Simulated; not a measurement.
# La4B4, PBE: a self-consistent calculation at fixed positions

Program: an electronic-structure code (development build), plane waves with its own PAW datasets. The cell is a known structure type with other elements put in, at an estimated volume. It was generated, and needn't be a real material.

## Input

Lengths are in Å, energies in eV and positions fractional. Keys for the starting density, mixing and convergence are left out.

```yaml
crystal:
  lattice:
    - [7.808891, 0.0, 0.0]
    - [0.0, 3.718076, 0.0]
    - [0.0, 0.0, 5.609728]
  atoms:
    - { symbol: La, position: [0.1801, 0.25, 0.1136] }
    - { symbol: La, position: [0.3199, 0.75, 0.6136] }
    - { symbol: La, position: [0.6801, 0.25, 0.3864] }
    - { symbol: La, position: [0.8199, 0.75, 0.8864] }
    - { symbol: B, position: [0.0303, 0.25, 0.6087] }
    - { symbol: B, position: [0.4697, 0.75, 0.1087] }
    - { symbol: B, position: [0.5303, 0.25, 0.8913] }
    - { symbol: B, position: [0.9697, 0.75, 0.3913] }
kpoints:
  mp_grid: { grid: [3, 5, 3], shift: [0.5, 0.5, 0.5] }
magnetization:
  spin_polarized: false
scf:
  occupations: { method: fermi_dirac, width: 0.0202 }
  lower_state_search: "off"
hamiltonian:
  pseudopotentials: { kind: paw }
  xc: pbe
basis:
  ecutwfc: 420
```

## Result

- Free energy: -25623.0062 eV per cell, -3202.8758 eV per atom (its zero depends on the PAW datasets)
- Energy extrapolated to zero smearing: -25623.0028 eV per cell
- Valence electrons: 56
- k-points at the start of the run: 12
- Spin: not polarised

Electrons near each atom are the smooth valence density's integral over a sphere (radii in Å: La 1.40, B 1.15). The spheres may overlap, only waves up to 11 Å⁻¹ are summed, and the values aren't ionic charges.

| Atom | Electrons |
|---|---|
| La 1 | 8.30 |
| La 2 | 8.30 |
| La 3 | 8.30 |
| La 4 | 8.30 |
| B 5 | 2.44 |
| B 6 | 2.44 |
| B 7 | 2.44 |
| B 8 | 2.44 |

Long-wave Fourier components of the smooth valence density, as its integral over the cell times exp(-iG·r), in electrons:

| h k l | d, Å | Re | Im |
|---|---|---|---|
| 1 0 1 | 4.556 | 1.94 | 0.00 |
| 1 0 -1 | 4.556 | 1.94 | 0.00 |
| 2 0 0 | 3.904 | -7.69 | 0.00 |
| 2 0 1 | 3.205 | -7.64 | 0.00 |
| 2 0 -1 | 3.205 | 7.64 | 0.00 |
| 0 1 1 | 3.099 | -7.01 | 0.00 |
| 0 1 -1 | 3.099 | 7.01 | 0.00 |
| 1 1 1 | 2.881 | -9.51 | 0.00 |
| 1 1 -1 | 2.881 | -9.51 | 0.00 |
| 1 -1 1 | 2.881 | 9.51 | 0.00 |
| 1 -1 -1 | 2.881 | 9.51 | 0.00 |
| 0 0 2 | 2.805 | 2.55 | 0.00 |
| 2 1 0 | 2.693 | -11.9 | 0.00 |
| 2 -1 0 | 2.693 | 11.9 | 0.00 |

This state isn't known to be the ground state.
